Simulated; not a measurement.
# Fe2, revPBE: a self-consistent calculation at fixed positions

Program: an electronic-structure code (development build), plane waves with its own PAW datasets. The cell is a known structure type with other elements put in, at an estimated volume. It was generated, and needn't be a real material.

## Input

Lengths are in Å, energies in eV and positions fractional. Keys for the starting density, mixing and convergence are left out.

```yaml
crystal:
  lattice:
    - [2.93659823, 0.05250542, -0.00617935]
    - [0.01763018, 2.87937858, 0.11448399]
    - [-0.06000116, 0.02599004, 2.93123486]
  atoms:
    - { symbol: Fe, position: [0.001278629, 0.987691764, 0.98787142], spin: 2.93, spin_axis: [0.86033, -0.50926, -0.0222] }
    - { symbol: Fe, position: [0.485532877, 0.492653702, 0.507194702], spin: 2.93, spin_axis: [-0.32796, 0.39027, 0.86031] }
kpoints:
  mp_grid: { grid: [6, 6, 6], shift: [0.5, 0.5, 0.5] }
magnetization:
  noncollinear: true
  spin_orbit: false
scf:
  occupations: { method: fermi_dirac }
hamiltonian:
  pseudopotentials: { kind: paw }
  xc: revpbe
basis:
  ecutwfc: 420
```

## Result

The moments were held by a constraint that the input above leaves out: spin_locking {"lock_directions": true}.

- Free energy: -8967.1440 eV per cell, -4483.5720 eV per atom (its zero depends on the PAW datasets)
- Energy extrapolated to zero smearing: -8967.0850 eV per cell
- Valence electrons: 32
- k-points at the start of the run: 108
- Spin: spinor wavefunctions
- Total spin moment of the cell: about (1.2, -0.3, 1.9) μB

Electrons near each atom are the smooth valence density's integral over a sphere (radii in Å: Fe 1.40). The spheres may overlap, only waves up to 11 Å⁻¹ are summed, and the values aren't ionic charges. The spin moments are the program's own, under a smooth weight round each atom that overlaps its neighbours', so an atom can show some of a neighbour's spin and they needn't add up to the total.

| Atom | Electrons | Spin moment (x, y, z), μB |
|---|---|---|
| Fe 1 | 15.79 | 1.87, -1.10, -0.03 |
| Fe 2 | 15.79 | -0.70, 0.84, 1.87 |

Long-wave Fourier components of the smooth valence density, as its integral over the cell times exp(-iG·r), in electrons:

| h k l | d, Å | Re | Im |
|---|---|---|---|
| 1 0 0 | 2.935 | 0.05 | -1.12 |
| 0 0 1 | 2.928 | -0.02 | 1.38 |
| 0 1 0 | 2.877 | -0.02 | 0.35 |
| 0 1 1 | 2.104 | 17.4 | 1.35 |
| 1 0 -1 | 2.098 | 17.4 | 0.45 |
| 1 1 0 | 2.081 | 17.2 | 1.78 |
| 1 0 1 | 2.049 | 17.0 | 0.97 |
| 1 -1 0 | 2.030 | 16.9 | -0.34 |
| 0 1 -1 | 2.004 | 16.7 | 0.77 |
| 1 1 1 | 1.711 | -0.04 | 0.38 |
| 1 -1 -1 | 1.709 | -0.06 | -1.77 |
| 1 1 -1 | 1.681 | 0.11 | -1.30 |
| 1 -1 1 | 1.630 | 0.00 | -0.06 |
| 2 0 0 | 1.468 | 11.4 | 0.94 |
